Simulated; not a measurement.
# Mg2Gd6Fe, PBE: a self-consistent calculation at fixed positions

Program: an electronic-structure code (development build), plane waves with its own PAW datasets. The cell is a known structure type with other elements put in, at an estimated volume. It was generated, and needn't be a real material.

## Input

Lengths are in Å, energies in eV and positions fractional. Keys for the starting density, mixing and convergence are left out.

```yaml
crystal:
  lattice:
    - [4.01962765, 6.96219909, 0.0]
    - [-4.01962765, 6.96219909, 0.0]
    - [0.0, 0.0, 4.07613561]
  atoms:
    - { symbol: Mg, position: [0.3333, 0.3334, 0.5] }
    - { symbol: Mg, position: [0.6667, 0.6666, 0.5] }
    - { symbol: Gd, position: [0.23738, 0.76262, 0.5], spin: 7.0 }
    - { symbol: Gd, position: [0.76262, 0.0, 0.5], spin: -7.0 }
    - { symbol: Gd, position: [0.0, 0.23738, 0.5], spin: 7.0 }
    - { symbol: Gd, position: [0.59884, 0.40116, 0.0], spin: -7.0 }
    - { symbol: Gd, position: [0.40116, 0.0, 0.0], spin: 7.0 }
    - { symbol: Gd, position: [0.0, 0.59884, 0.0], spin: -7.0 }
    - { symbol: Fe, position: [0.0, 0.0, 0.0], spin: 4.0 }
kpoints:
  mp_grid: { grid: [3, 3, 5], shift: [0.0, 0.0, 0.5] }
magnetization:
  spin_polarized: true
scf:
  occupations: { method: cold, width: 0.1163 }
hamiltonian:
  pseudopotentials: { kind: paw }
  xc: pbe
basis:
  ecutwfc: 420
```

## Result

- Free energy: -64320.5671 eV per cell, -7146.7297 eV per atom (its zero depends on the PAW datasets)
- Energy extrapolated to zero smearing: -64320.5674 eV per cell
- Valence electrons: 144
- k-points at the start of the run: 12
- Spin: collinear
- Total spin moment of the cell: about -45.8 μB

Electrons near each atom are the smooth valence density's integral over a sphere (radii in Å: Mg 1.40, Gd 1.40, Fe 1.40). The spheres may overlap, only waves up to 11 Å⁻¹ are summed, and the values aren't ionic charges. The spin moments are the program's own, from other spheres that don't overlap.

| Atom | Electrons | Spin moment, μB |
|---|---|---|
| Mg 1 | 9.11 | -0.12 |
| Mg 2 | 9.11 | -0.12 |
| Gd 3 | 15.89 | -7.18 |
| Gd 4 | 15.89 | -7.18 |
| Gd 5 | 15.89 | -7.18 |
| Gd 6 | 15.75 | -7.34 |
| Gd 7 | 15.75 | -7.34 |
| Gd 8 | 15.75 | -7.34 |
| Fe 9 | 15.71 | 1.43 |

Long-wave Fourier components of the smooth valence density, as its integral over the cell times exp(-iG·r), in electrons:

| h k l | d, Å | Re | Im |
|---|---|---|---|
| 0 1 0 | 6.962 | 14.3 | 0.00 |
| 1 0 0 | 6.962 | 14.3 | 0.00 |
| 1 1 0 | 6.962 | 14.3 | 0.00 |
| 0 0 1 | 4.076 | -2.99 | 0.00 |
| 1 -1 0 | 4.020 | 1.90 | -3.53 |
| 1 2 0 | 4.020 | 1.90 | -3.53 |
| 2 1 0 | 4.020 | 1.90 | 3.53 |
| 0 1 1 | 3.518 | -0.91 | 0.00 |
| 0 1 -1 | 3.518 | -0.91 | 0.00 |
| 1 0 1 | 3.518 | -0.91 | 0.00 |
| 1 0 -1 | 3.518 | -0.91 | 0.00 |
| 1 1 1 | 3.518 | -0.91 | 0.00 |
| 1 1 -1 | 3.518 | -0.91 | 0.00 |
| 0 2 0 | 3.481 | 12.7 | 0.00 |

This state isn't known to be the ground state.
